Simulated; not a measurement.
# Cd2Se2, PBE: a self-consistent calculation at fixed positions

Program: an electronic-structure code (development build), plane waves with its own PAW datasets. The cell is disordered. It was generated, and needn't be a real material.

## Input

Lengths are in Å, energies in eV and positions fractional. Keys for the starting density, mixing and convergence are left out.

```yaml
crystal:
  lattice:
    - [4.885042, -0.77052, 0.05131]
    - [3.208582, 4.591357, -0.358148]
    - [0.961729, 1.415304, 4.911128]
  atoms:
    - { symbol: Cd, position: [0.642953, 0.08382, 0.123144] }
    - { symbol: Cd, position: [0.976241, 0.532171, 0.86674] }
    - { symbol: Se, position: [0.01388, 0.094216, 0.5669] }
    - { symbol: Se, position: [0.441685, 0.599177, 0.36774] }
kpoints:
  mp_grid: { grid: [4, 4, 4], shift: [0.0, 0.5, 0.5] }
magnetization:
  spin_polarized: false
scf:
  occupations: { method: fermi_dirac }
  lower_state_search: "off"
hamiltonian:
  pseudopotentials: { kind: paw }
  xc: pbe
basis:
  ecutwfc: 420
```

## Result

- Free energy: -27446.3785 eV per cell, -6861.5946 eV per atom (its zero depends on the PAW datasets)
- Energy extrapolated to zero smearing: -27446.3373 eV per cell
- Valence electrons: 72
- k-points at the start of the run: 32
- Spin: not polarised

Electrons near each atom are the smooth valence density's integral over a sphere (radii in Å: Cd 1.40, Se 1.40). The spheres may overlap, only waves up to 11 Å⁻¹ are summed, and the values aren't ionic charges.

| Atom | Electrons |
|---|---|
| Cd 1 | 18.48 |
| Cd 2 | 18.50 |
| Se 3 | 14.67 |
| Se 4 | 14.66 |

Long-wave Fourier components of the smooth valence density, as its integral over the cell times exp(-iG·r), in electrons:

| h k l | d, Å | Re | Im |
|---|---|---|---|
| 0 0 1 | 5.007 | 1.77 | -3.77 |
| 0 1 0 | 4.917 | -1.73 | -4.76 |
| 1 0 0 | 4.446 | 6.78 | 9.29 |
| 1 1 0 | 4.308 | 4.25 | 5.33 |
| 0 1 1 | 3.992 | -2.74 | -11.0 |
| 1 1 1 | 3.731 | -17.7 | 5.81 |
| 1 0 1 | 3.389 | 3.51 | 42.9 |
| 1 0 -1 | 3.263 | -3.68 | -16.1 |
| 0 1 -1 | 3.166 | -3.32 | 6.15 |
| 1 1 -1 | 2.940 | -34.1 | 30.4 |
| 1 -1 0 | 2.773 | -9.09 | 13.9 |
| 1 2 1 | 2.679 | 32.8 | 21.2 |
| 1 2 0 | 2.674 | 13.2 | 6.55 |
| 1 -1 -1 | 2.542 | -36.7 | -8.32 |

This state isn't known to be the ground state.
